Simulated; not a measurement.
# P6Ti2Cs2, B3LYP: a self-consistent calculation at fixed positions

Program: an electronic-structure code (development build), plane waves with its own PAW datasets. The cell is a known structure type with other elements put in, at an estimated volume. It was generated, and needn't be a real material.

## Input

Lengths are in Å, energies in eV and positions fractional. Keys for the starting density, mixing and convergence are left out.

```yaml
crystal:
  lattice:
    - [3.414104, 5.9134, 0.0]
    - [-3.414104, 5.9134, 0.0]
    - [0.0, 0.0, 5.669659]
  atoms:
    - { symbol: P, position: [0.163, 0.163, 0.25] }
    - { symbol: P, position: [0.837, 0.326, 0.75] }
    - { symbol: P, position: [0.674, 0.163, 0.25] }
    - { symbol: P, position: [0.837, 0.837, 0.75] }
    - { symbol: P, position: [0.163, 0.674, 0.25] }
    - { symbol: P, position: [0.326, 0.837, 0.75] }
    - { symbol: Ti, position: [0.0, 0.0, 0.0] }
    - { symbol: Ti, position: [0.0, 0.0, 0.5] }
    - { symbol: Cs, position: [0.3333, 0.3334, 0.75] }
    - { symbol: Cs, position: [0.6666, 0.6667, 0.25] }
kpoints:
  mp_grid: { grid: [2, 2, 2], shift: [0, 0, 0] }
magnetization:
  spin_polarized: false
scf:
  occupations: { method: fermi_dirac }
hamiltonian:
  pseudopotentials: { kind: paw }
  xc: b3lyp
basis:
  ecutwfc: 420
```

## Result

The hybrid ran on the mesh above. Its free energy and density were then corrected to a 3×3×3 mesh, by adding the change that a BLYP run showed between the two meshes.

- Free energy: -20943.7108 eV per cell, -2094.3711 eV per atom (its zero depends on the PAW datasets)
- Valence electrons: 72
- k-points at the start of the run: 6
- Spin: not polarised

Electrons near each atom are the smooth valence density's integral over a sphere (radii in Å: P 1.39, Ti 1.40, Cs 1.40). The spheres may overlap, only waves up to 11 Å⁻¹ are summed, and the values aren't ionic charges.

| Atom | Electrons |
|---|---|
| P 1 | 4.37 |
| P 2 | 4.37 |
| P 3 | 4.37 |
| P 4 | 4.37 |
| P 5 | 4.37 |
| P 6 | 4.37 |
| Ti 7 | 11.49 |
| Ti 8 | 11.49 |
| Cs 9 | 6.76 |
| Cs 10 | 6.76 |

Long-wave Fourier components of the smooth valence density, as its integral over the cell times exp(-iG·r), in electrons:

| h k l | d, Å | Re | Im |
|---|---|---|---|
| 1 0 0 | 5.913 | 18.6 | 0.00 |
| 0 1 0 | 5.913 | 18.6 | 0.00 |
| 1 1 0 | 5.913 | 18.6 | 0.00 |
| 1 0 1 | 4.093 | 3.62 | 0.00 |
| 1 0 -1 | 4.093 | -3.62 | 0.00 |
| 0 1 1 | 4.093 | 3.62 | 0.00 |
| 0 1 -1 | 4.093 | -3.62 | 0.00 |
| 1 1 1 | 4.093 | -3.62 | 0.00 |
| 1 1 -1 | 4.093 | 3.62 | 0.00 |
| 1 -1 0 | 3.414 | 19.2 | 0.00 |
| 2 1 0 | 3.414 | 19.2 | 0.00 |
| 1 2 0 | 3.414 | 19.2 | 0.00 |
| 2 0 0 | 2.957 | 6.42 | 0.00 |
| 0 2 0 | 2.957 | 6.42 | 0.00 |

This state isn't known to be the ground state.
